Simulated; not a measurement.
# O9Ti3La3, r2SCAN: a self-consistent calculation at fixed positions

Program: an electronic-structure code (development build), plane waves with its own PAW datasets. The cell is a slab in vacuum. It was generated, and needn't be a real material.

## Input

Lengths are in Å, energies in eV and positions fractional. Keys for the starting density, mixing and convergence are left out.

```yaml
crystal:
  lattice:
    - [3.908092, 0.0, 0.0]
    - [0.028242, 3.853332, 0.0]
    - [0.0, 0.0, 26.56690466]
  atoms:
    - { symbol: O, position: [0.532602, 0.017038, 0.38679382] }
    - { symbol: O, position: [0.508061, 0.999772, 0.53252014] }
    - { symbol: O, position: [0.529774, 0.946993, 0.67956233] }
    - { symbol: O, position: [0.533253, 0.473057, 0.32309631] }
    - { symbol: O, position: [0.520559, 0.506337, 0.46258061] }
    - { symbol: O, position: [0.498841, 0.45262, 0.61308622] }
    - { symbol: O, position: [0.975126, 0.531963, 0.3916669] }
    - { symbol: O, position: [0.992789, 0.454529, 0.5356586] }
    - { symbol: O, position: [0.972416, 0.48358, 0.68000435] }
    - { symbol: Ti, position: [0.525825, 0.489905, 0.392604] }
    - { symbol: Ti, position: [0.520197, 0.491649, 0.53438344] }
    - { symbol: Ti, position: [0.491651, 0.440509, 0.68005306] }
    - { symbol: La, position: [0.995282, 0.020697, 0.31994695] }
    - { symbol: La, position: [0.006264, 0.991818, 0.46067369] }
    - { symbol: La, position: [0.97199, 0.985659, 0.60834183] }
kpoints:
  mp_grid: { grid: [5, 5, 1], shift: [0.5, 0.0, 0.0] }
magnetization:
  spin_polarized: false
scf:
  occupations: { method: fermi_dirac }
  lower_state_search: "off"
hamiltonian:
  pseudopotentials: { kind: paw }
  xc: r2scan
efield:
  axis: 3
  dipole_correction: true
basis:
  ecutwfc: 500
```

## Result

- Free energy: -31448.6530 eV per cell, -2096.5769 eV per atom (its zero depends on the PAW datasets)
- Energy extrapolated to zero smearing: -31448.5463 eV per cell
- Valence electrons: 123
- k-points at the start of the run: 13
- Spin: not polarised

Electrons near each atom are the smooth valence density's integral over a sphere (radii in Å: O 0.95, Ti 1.40, La 1.40). The spheres may overlap, only waves up to 11 Å⁻¹ are summed, and the values aren't ionic charges.

| Atom | Electrons |
|---|---|
| O 1 | 5.84 |
| O 2 | 5.82 |
| O 3 | 5.77 |
| O 4 | 5.73 |
| O 5 | 5.85 |
| O 6 | 5.83 |
| O 7 | 5.86 |
| O 8 | 5.81 |
| O 9 | 5.75 |
| Ti 10 | 12.98 |
| Ti 11 | 12.32 |
| Ti 12 | 12.20 |
| La 13 | 8.16 |
| La 14 | 8.19 |
| La 15 | 8.15 |

Long-wave Fourier components of the smooth valence density, as its integral over the cell times exp(-iG·r), in electrons:

| h k l | d, Å | Re | Im |
|---|---|---|---|
| 0 0 1 | 26.567 | -88.5 | 3.11 |
| 0 0 2 | 13.284 | 18.3 | -0.65 |
| 0 0 3 | 8.856 | 25.5 | -5.42 |
| 0 0 4 | 6.642 | -18.5 | 6.17 |
| 0 0 5 | 5.313 | -9.42 | 3.80 |
| 0 0 6 | 4.428 | 18.1 | -18.0 |
| 1 0 0 | 3.908 | -23.6 | 8.98 |
| 1 0 1 | 3.866 | 18.3 | -10.8 |
| 1 0 -1 | 3.866 | 16.2 | -1.99 |
| 0 1 0 | 3.853 | -23.1 | -5.98 |
| 0 1 1 | 3.813 | 18.4 | -0.51 |
| 0 1 -1 | 3.813 | 15.5 | 7.86 |
| 0 0 7 | 3.795 | -2.28 | 24.0 |
| 1 0 2 | 3.749 | -5.37 | 2.85 |

This state isn't known to be the ground state.
